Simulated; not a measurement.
# B4Ru2Gd2, PBE: a self-consistent calculation at fixed positions

Program: an electronic-structure code (development build), plane waves with its own PAW datasets. The cell is a known structure type with other elements put in, at an estimated volume. It was generated, and needn't be a real material.

## Input

Lengths are in Å, energies in eV and positions fractional. Keys for the starting density, mixing and convergence are left out.

```yaml
crystal:
  lattice:
    - [4.015529, 0.0, 0.0]
    - [0.0, 3.642806, 0.0]
    - [-1.580139, 0.0, 7.259333]
  atoms:
    - { symbol: B, position: [0.0336, 0.25, 0.0899] }
    - { symbol: B, position: [0.9664, 0.75, 0.9101] }
    - { symbol: Ru, position: [0.1179, 0.25, 0.3877] }
    - { symbol: Ru, position: [0.8821, 0.75, 0.6123] }
    - { symbol: Gd, position: [0.4122, 0.25, 0.7988] }
    - { symbol: Gd, position: [0.5878, 0.75, 0.2012] }
    - { symbol: B, position: [0.6697, 0.25, 0.4926] }
    - { symbol: B, position: [0.3303, 0.75, 0.5074] }
kpoints:
  mp_grid: { grid: [5, 5, 3], shift: [0.5, 0.0, 0.0] }
magnetization:
  spin_polarized: false
scf:
  occupations: { method: fermi_dirac }
  lower_state_search: "off"
hamiltonian:
  pseudopotentials: { kind: paw }
  xc: pbe
basis:
  ecutwfc: 420
```

## Result

- Free energy: -31033.5635 eV per cell, -3879.1954 eV per atom (its zero depends on the PAW datasets)
- Energy extrapolated to zero smearing: -31032.8061 eV per cell
- Valence electrons: 80
- k-points at the start of the run: 24
- Spin: not polarised

Electrons near each atom are the smooth valence density's integral over a sphere (radii in Å: B 1.15, Ru 1.40, Gd 1.40). The spheres may overlap, only waves up to 11 Å⁻¹ are summed, and the values aren't ionic charges.

| Atom | Electrons |
|---|---|
| B 1 | 2.60 |
| B 2 | 2.60 |
| Ru 3 | 15.73 |
| Ru 4 | 15.73 |
| Gd 5 | 15.98 |
| Gd 6 | 15.98 |
| B 7 | 3.15 |
| B 8 | 3.15 |

Long-wave Fourier components of the smooth valence density, as its integral over the cell times exp(-iG·r), in electrons:

| h k l | d, Å | Re | Im |
|---|---|---|---|
| 0 0 1 | 7.259 | -13.2 | 0.00 |
| 1 0 0 | 3.924 | -2.50 | 0.00 |
| 1 0 -1 | 3.807 | -16.7 | 0.00 |
| 0 0 2 | 3.630 | -11.4 | 0.00 |
| 0 1 1 | 3.256 | 6.15 | 0.00 |
| 0 1 -1 | 3.256 | -6.15 | 0.00 |
| 1 0 1 | 3.180 | -11.3 | 0.00 |
| 1 0 -2 | 3.002 | -1.72 | 0.00 |
| 1 1 0 | 2.670 | -19.9 | 0.00 |
| 1 -1 0 | 2.670 | 19.9 | 0.00 |
| 1 1 -1 | 2.632 | 27.7 | 0.00 |
| 1 -1 -1 | 2.632 | -27.7 | 0.00 |
| 0 1 2 | 2.571 | 25.0 | 0.00 |
| 0 1 -2 | 2.571 | -25.0 | 0.00 |

This state isn't known to be the ground state.
